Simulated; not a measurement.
# F6NaBiCs2, a composed functional: a self-consistent calculation at fixed positions

Program: an electronic-structure code (development build), plane waves with its own PAW datasets. The cell is strained, with displaced atoms. It was generated, and needn't be a real material.

## Input

Lengths are in Å, energies in eV and positions fractional. Keys for the starting density, mixing and convergence are left out.

```yaml
crystal:
  lattice:
    - [-0.034605, 4.557144, 4.64818]
    - [4.645657, -0.090096, 4.703671]
    - [4.563348, 4.530327, -0.007788]
  atoms:
    - { symbol: F, position: [0.767956, 0.225562, 0.249637] }
    - { symbol: F, position: [0.235758, 0.747065, 0.249435] }
    - { symbol: F, position: [0.24516, 0.756236, 0.758077] }
    - { symbol: F, position: [0.757366, 0.236132, 0.749999] }
    - { symbol: F, position: [0.223692, 0.250904, 0.768346] }
    - { symbol: F, position: [0.765311, 0.770335, 0.225173] }
    - { symbol: Na, position: [0.501693, 0.500186, 0.501502] }
    - { symbol: Bi, position: [0.006161, 0.001781, 0.995082] }
    - { symbol: Cs, position: [0.249218, 0.250458, 0.256998] }
    - { symbol: Cs, position: [0.751026, 0.753812, 0.749895] }
kpoints:
  mp_grid: { grid: [4, 4, 4], shift: [0.0, 0.5, 0.0] }
magnetization:
  spin_polarized: false
scf:
  occupations: { method: fermi_dirac }
  lower_state_search: "off"
hamiltonian:
  pseudopotentials: { kind: paw }
  xc:
    exchange: { pbe: { weight: 1.0, kappa: 0.473, mu: 0.1899 } }
    correlation: { pbe: { weight: 1.0, beta: 0.0814 } }
basis:
  ecutwfc: 420
```

## Result

- Free energy: -29879.6106 eV per cell, -2987.9611 eV per atom (its zero depends on the PAW datasets)
- Energy extrapolated to zero smearing: -29879.6106 eV per cell
- Valence electrons: 84
- k-points at the start of the run: 32
- Spin: not polarised

Electrons near each atom are the smooth valence density's integral over a sphere (radii in Å: F 0.96, Na 1.40, Bi 1.40, Cs 1.40). The spheres may overlap, only waves up to 11 Å⁻¹ are summed, and the values aren't ionic charges.

| Atom | Electrons |
|---|---|
| F 1 | 6.68 |
| F 2 | 6.68 |
| F 3 | 6.68 |
| F 4 | 6.67 |
| F 5 | 6.68 |
| F 6 | 6.68 |
| Na 7 | 8.28 |
| Bi 8 | 12.75 |
| Cs 9 | 6.68 |
| Cs 10 | 6.68 |

Long-wave Fourier components of the smooth valence density, as its integral over the cell times exp(-iG·r), in electrons:

| h k l | d, Å | Re | Im |
|---|---|---|---|
| 0 1 0 | 5.434 | 6.45 | -0.08 |
| 1 0 0 | 5.349 | 7.36 | -0.32 |
| 0 0 1 | 5.306 | 5.58 | 0.48 |
| 1 1 1 | 5.294 | 5.64 | -0.01 |
| 1 1 0 | 4.679 | 20.7 | 1.11 |
| 0 1 1 | 4.620 | 20.5 | 0.20 |
| 1 0 1 | 4.587 | 20.4 | -0.43 |
| 1 2 1 | 3.304 | 11.2 | 1.08 |
| 0 1 -1 | 3.298 | 11.2 | 1.09 |
| 1 -1 0 | 3.297 | 11.2 | 2.45 |
| 1 0 -1 | 3.272 | 11.3 | -0.19 |
| 2 1 1 | 3.254 | 11.1 | -2.91 |
| 1 1 2 | 3.215 | 10.6 | -0.92 |
| 1 2 0 | 2.838 | -0.62 | -0.01 |

This state isn't known to be the ground state.
